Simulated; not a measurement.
# B4Ir4Ca2, PBE: a self-consistent calculation at fixed positions

Program: an electronic-structure code (development build), plane waves with its own PAW datasets. The cell is strained, with displaced atoms. It was generated, and needn't be a real material.

## Input

Lengths are in Å, energies in eV and positions fractional. Keys for the starting density, mixing and convergence are left out.

```yaml
crystal:
  lattice:
    - [0.044418, 4.612913, 2.976964]
    - [-0.062686, -4.590969, 2.942399]
    - [5.408277, 0.051084, -2.976353]
  atoms:
    - { symbol: B, position: [0.313393, 0.679214, 0.988046] }
    - { symbol: B, position: [0.6698, 0.308357, 0.00673] }
    - { symbol: B, position: [0.430848, 0.577456, 0.505674] }
    - { symbol: B, position: [0.085447, 0.936349, 0.497127] }
    - { symbol: Ir, position: [0.3863, 0.394629, 0.762942] }
    - { symbol: Ir, position: [0.634686, 0.64109, 0.264182] }
    - { symbol: Ir, position: [0.386669, 0.881776, 0.755184] }
    - { symbol: Ir, position: [0.103874, 0.616986, 0.245674] }
    - { symbol: Ca, position: [0.98414, 0.986819, 0.003693] }
    - { symbol: Ca, position: [0.741807, 0.2513, 0.497287] }
kpoints:
  mp_grid: { grid: [4, 4, 4], shift: [0.0, 0.5, 0.0] }
magnetization:
  spin_polarized: false
scf:
  occupations: { method: fermi_dirac }
  lower_state_search: "off"
hamiltonian:
  pseudopotentials: { kind: paw }
  xc: pbe
basis:
  ecutwfc: 420
```

## Result

- Free energy: -52004.8817 eV per cell, -5200.4882 eV per atom (its zero depends on the PAW datasets)
- Energy extrapolated to zero smearing: -52004.8515 eV per cell
- Valence electrons: 100
- k-points at the start of the run: 32
- Spin: not polarised

Electrons near each atom are the smooth valence density's integral over a sphere (radii in Å: B 1.15, Ir 1.40, Ca 1.40). The spheres may overlap, only waves up to 11 Å⁻¹ are summed, and the values aren't ionic charges.

| Atom | Electrons |
|---|---|
| B 1 | 3.18 |
| B 2 | 3.28 |
| B 3 | 3.19 |
| B 4 | 3.19 |
| Ir 5 | 16.47 |
| Ir 6 | 16.38 |
| Ir 7 | 16.54 |
| Ir 8 | 16.42 |
| Ca 9 | 8.50 |
| Ca 10 | 8.49 |

Long-wave Fourier components of the smooth valence density, as the integral over the cell of the density times exp(-iG·r), in electrons:

| h k l | d, Å | Re | Im |
|---|---|---|---|
| 0 0 1 | 5.398 | 0.74 | -0.19 |
| 1 -1 0 | 4.601 | -0.19 | 0.18 |
| 1 0 0 | 4.546 | -13.3 | -9.43 |
| 0 1 -1 | 4.539 | -12.4 | -12.2 |
| 1 0 -1 | 4.521 | -13.6 | 15.3 |
| 0 1 0 | 4.478 | -13.2 | 14.9 |
| 1 -1 1 | 3.542 | 5.78 | 0.38 |
| 1 -1 -1 | 3.462 | 9.05 | 0.51 |
| 1 1 -1 | 2.960 | -0.05 | -1.13 |
| 0 1 -2 | 2.938 | 18.7 | -17.0 |
| 1 0 1 | 2.930 | 18.9 | -21.5 |
| 1 0 -2 | 2.910 | 17.2 | 19.4 |
| 0 1 1 | 2.889 | 17.4 | 16.4 |
| 0 0 2 | 2.699 | -20.2 | 3.13 |

This state isn't known to be the ground state.
